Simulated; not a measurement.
# Lu2Si2Au2, PBE: a self-consistent calculation at fixed positions

Program: an electronic-structure code (development build), plane waves with its own PAW datasets. The cell matches entry 1510227 of the Crystallography Open Database, at 1.014 times its volume per atom.

## Input

Lengths are in Å, energies in eV and positions fractional. Keys for the starting density, mixing and convergence are left out.

```yaml
crystal:
  lattice:
    - [2.143023, 3.711824, 0.0]
    - [-2.143023, 3.711824, 0.0]
    - [0.0, 0.0, 7.182918]
  atoms:
    - { symbol: Lu, position: [0.0, 0.0, 0.0] }
    - { symbol: Lu, position: [0.0, 0.0, 0.5] }
    - { symbol: Si, position: [0.3333, 0.3334, 0.295] }
    - { symbol: Si, position: [0.3334, 0.3333, 0.705] }
    - { symbol: Au, position: [0.6667, 0.6666, 0.222] }
    - { symbol: Au, position: [0.6666, 0.6667, 0.778] }
kpoints:
  mp_grid: { grid: [5, 5, 3], shift: [0.0, 0.0, 0.5] }
magnetization:
  spin_polarized: false
scf:
  occupations: { method: methfessel_paxton, width: 0.0247 }
  lower_state_search: "off"
hamiltonian:
  pseudopotentials: { kind: paw }
  xc: pbe
basis:
  ecutwfc: 420
```

## Result

- Free energy: -57039.6609 eV per cell, -9506.6102 eV per atom (its zero depends on the PAW datasets)
- Energy extrapolated to zero smearing: -57039.6608 eV per cell
- Valence electrons: 96
- k-points at the start of the run: 24
- Spin: not polarised

Electrons near each atom are the smooth valence density's integral over a sphere (radii in Å: Lu 1.40, Si 1.40, Au 1.40). The spheres may overlap, only waves up to 11 Å⁻¹ are summed, and the values aren't ionic charges.

| Atom | Electrons |
|---|---|
| Lu 1 | 22.88 |
| Lu 2 | 22.96 |
| Si 3 | 3.50 |
| Si 4 | 3.50 |
| Au 5 | 18.08 |
| Au 6 | 18.08 |

Long-wave Fourier components of the smooth valence density, as the integral over the cell of the density times exp(-iG·r), in electrons:

| h k l | d, Å | Re | Im |
|---|---|---|---|
| 0 0 1 | 7.183 | 4.25 | 0.00 |
| 0 1 0 | 3.712 | 22.8 | 20.7 |
| 1 0 0 | 3.712 | 22.8 | 20.7 |
| 1 1 0 | 3.712 | 22.8 | -20.7 |
| 0 0 2 | 3.591 | 9.85 | 0.00 |
| 0 1 1 | 3.298 | -1.84 | 4.55 |
| 0 1 -1 | 3.298 | -1.83 | 4.53 |
| 1 0 1 | 3.298 | -1.83 | 4.53 |
| 1 0 -1 | 3.298 | -1.84 | 4.55 |
| 1 1 1 | 3.298 | -1.83 | -4.54 |
| 1 1 -1 | 3.298 | -1.83 | -4.54 |
| 0 1 2 | 2.581 | 41.0 | -15.4 |
| 0 1 -2 | 2.581 | 41.0 | -15.4 |
| 1 0 2 | 2.581 | 41.0 | -15.4 |

This state isn't known to be the ground state.
